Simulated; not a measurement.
# Cr2O2Br2, PBE: a self-consistent calculation at fixed positions

Program: an electronic-structure code (development build), plane waves with its own PAW datasets. The cell is strained, with displaced atoms. It was generated, and needn't be a real material.

## Input

Lengths are in Å, energies in eV and positions fractional. Keys for the starting density, mixing and convergence are left out.

```yaml
crystal:
  lattice:
    - [3.736765, -0.014545, 0.019655]
    - [-0.012169, 3.12189, -0.012383]
    - [0.042536, -0.032031, 8.133657]
  atoms:
    - { symbol: Cr, position: [0.241378, 0.259396, 0.098186], spin: 3, spin_axis: [0.44999, -0.00524, 0.89302] }
    - { symbol: Cr, position: [0.736644, 0.753036, 0.90475], spin: 3, spin_axis: [0.4444, 0.00179, -0.89583] }
    - { symbol: O, position: [0.22853, 0.747192, 0.965076] }
    - { symbol: O, position: [0.74139, 0.227898, 0.033617] }
    - { symbol: Br, position: [0.258846, 0.737744, 0.31194] }
    - { symbol: Br, position: [0.761952, 0.24196, 0.678952] }
kpoints:
  mp_grid: { grid: [5, 6, 3], shift: [0.5, 0.5, 0.5] }
magnetization:
  noncollinear: true
  spin_orbit: false
scf:
  occupations: { method: fermi_dirac }
hamiltonian:
  pseudopotentials: { kind: paw }
  xc: pbe
total_charge: -1
basis:
  ecutwfc: 420
```

## Result

- Free energy: -13448.5435 eV per cell, -2241.4239 eV per atom (its zero depends on the PAW datasets)
- Energy extrapolated to zero smearing: -13448.4852 eV per cell
- Valence electrons: 55
- k-points at the start of the run: 45
- Spin: spinor wavefunctions
- Total spin moment of the cell: about (0.0, 0.0, -0.2) μB

Electrons near each atom are the smooth valence density's integral over a sphere (radii in Å: Cr 1.40, O 0.95, Br 1.40). The spheres may overlap, only waves up to 11 Å⁻¹ are summed, and the values aren't ionic charges. The spin moments are the program's own, under a smooth weight round each atom that overlaps its neighbours', so an atom can show some of a neighbour's spin and they needn't add up to the total.

| Atom | Electrons | Spin moment (x, y, z), μB |
|---|---|---|
| Cr 1 | 14.68 | -0.07, -0.01, 2.40 |
| Cr 2 | 14.70 | 0.07, 0.01, -2.60 |
| O 3 | 5.91 | 0.00, 0.00, 0.02 |
| O 4 | 5.92 | 0.00, 0.00, -0.12 |
| Br 5 | 6.42 | 0.00, 0.00, 0.10 |
| Br 6 | 6.36 | 0.00, 0.00, -0.09 |

Long-wave Fourier components of the smooth valence density, as its integral over the cell times exp(-iG·r), in electrons:

| h k l | d, Å | Re | Im |
|---|---|---|---|
| 0 0 1 | 8.133 | 27.7 | -0.29 |
| 0 0 2 | 4.067 | 11.1 | -0.42 |
| 1 0 0 | 3.736 | 0.16 | 0.02 |
| 1 0 1 | 3.409 | -15.9 | -0.24 |
| 1 0 -1 | 3.382 | 15.9 | 0.12 |
| 0 1 0 | 3.122 | 0.08 | 0.04 |
| 0 1 -1 | 2.922 | 7.65 | -0.32 |
| 0 1 1 | 2.907 | -7.18 | 0.89 |
| 1 0 2 | 2.766 | -9.41 | -0.46 |
| 1 0 -2 | 2.737 | 9.74 | 1.59 |
| 0 0 3 | 2.711 | 6.72 | 0.59 |
| 0 1 -2 | 2.486 | 21.8 | -0.04 |
| 0 1 2 | 2.467 | -20.9 | 0.34 |
| 1 -1 0 | 2.405 | 5.03 | 2.06 |

This state isn't known to be the ground state.
